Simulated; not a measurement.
# PrSi2Os2, r2SCAN: a self-consistent calculation at fixed positions

Program: an electronic-structure code (development build), plane waves with its own PAW datasets. The cell matches entry 1533059 of the Crystallography Open Database, at 0.992 times its volume per atom.

## Input

Lengths are in Å, energies in eV and positions fractional. Keys for the starting density, mixing and convergence are left out.

```yaml
crystal:
  lattice:
    - [-2.07827402, 2.07827402, 4.93713495]
    - [2.07827402, -2.07827402, 4.93713495]
    - [2.07827402, 2.07827402, -4.93713495]
  atoms:
    - { symbol: Pr, position: [0.0, 0.0, 0.0] }
    - { symbol: Si, position: [0.3697, 0.3697, 0.0] }
    - { symbol: Si, position: [0.6303, 0.6303, 0.0] }
    - { symbol: Os, position: [0.75, 0.25, 0.5] }
    - { symbol: Os, position: [0.25, 0.75, 0.5] }
kpoints:
  mp_grid: { grid: [5, 5, 6], shift: [0.5, 0.5, 0.0] }
magnetization:
  spin_polarized: false
scf:
  occupations: { method: fermi_dirac }
  lower_state_search: standard
hamiltonian:
  pseudopotentials: { kind: paw }
  xc: r2scan
basis:
  ecutwfc: 500
```

## Result

- Free energy: -31024.8778 eV per cell, -6204.9756 eV per atom (its zero depends on the PAW datasets)
- Energy extrapolated to zero smearing: -31024.7376 eV per cell
- Valence electrons: 53
- k-points at the start of the run: 48
- Spin: not polarised

Electrons near each atom are the smooth valence density's integral over a sphere (radii in Å: Pr 1.40, Si 1.40, Os 1.40). The spheres may overlap, only waves up to 11 Å⁻¹ are summed, and the values aren't ionic charges.

| Atom | Electrons |
|---|---|
| Pr 1 | 10.40 |
| Si 2 | 4.10 |
| Si 3 | 4.10 |
| Os 4 | 15.17 |
| Os 5 | 15.17 |

Long-wave Fourier components of the smooth valence density, as its integral over the cell times exp(-iG·r), in electrons:

| h k l | d, Å | Re | Im |
|---|---|---|---|
| 1 1 -1 | 4.937 | -17.0 | 0.00 |
| 1 0 -1 | 3.831 | 4.95 | 0.00 |
| 0 1 0 | 3.831 | 4.95 | 0.00 |
| 0 1 -1 | 3.831 | 4.95 | 0.00 |
| 1 0 0 | 3.831 | 4.95 | 0.00 |
| 1 -1 0 | 2.939 | -10.5 | 0.00 |
| 0 0 1 | 2.939 | -10.5 | 0.00 |
| 2 1 -2 | 2.580 | 5.33 | 0.00 |
| 1 2 -2 | 2.580 | 5.33 | 0.00 |
| 1 2 -1 | 2.580 | 5.33 | 0.00 |
| 2 1 -1 | 2.580 | 5.33 | 0.00 |
| 1 1 -2 | 2.526 | 18.9 | 0.00 |
| 2 0 -1 | 2.526 | 18.9 | 0.00 |
| 0 2 -1 | 2.526 | 18.9 | 0.00 |

This state isn't known to be the ground state.
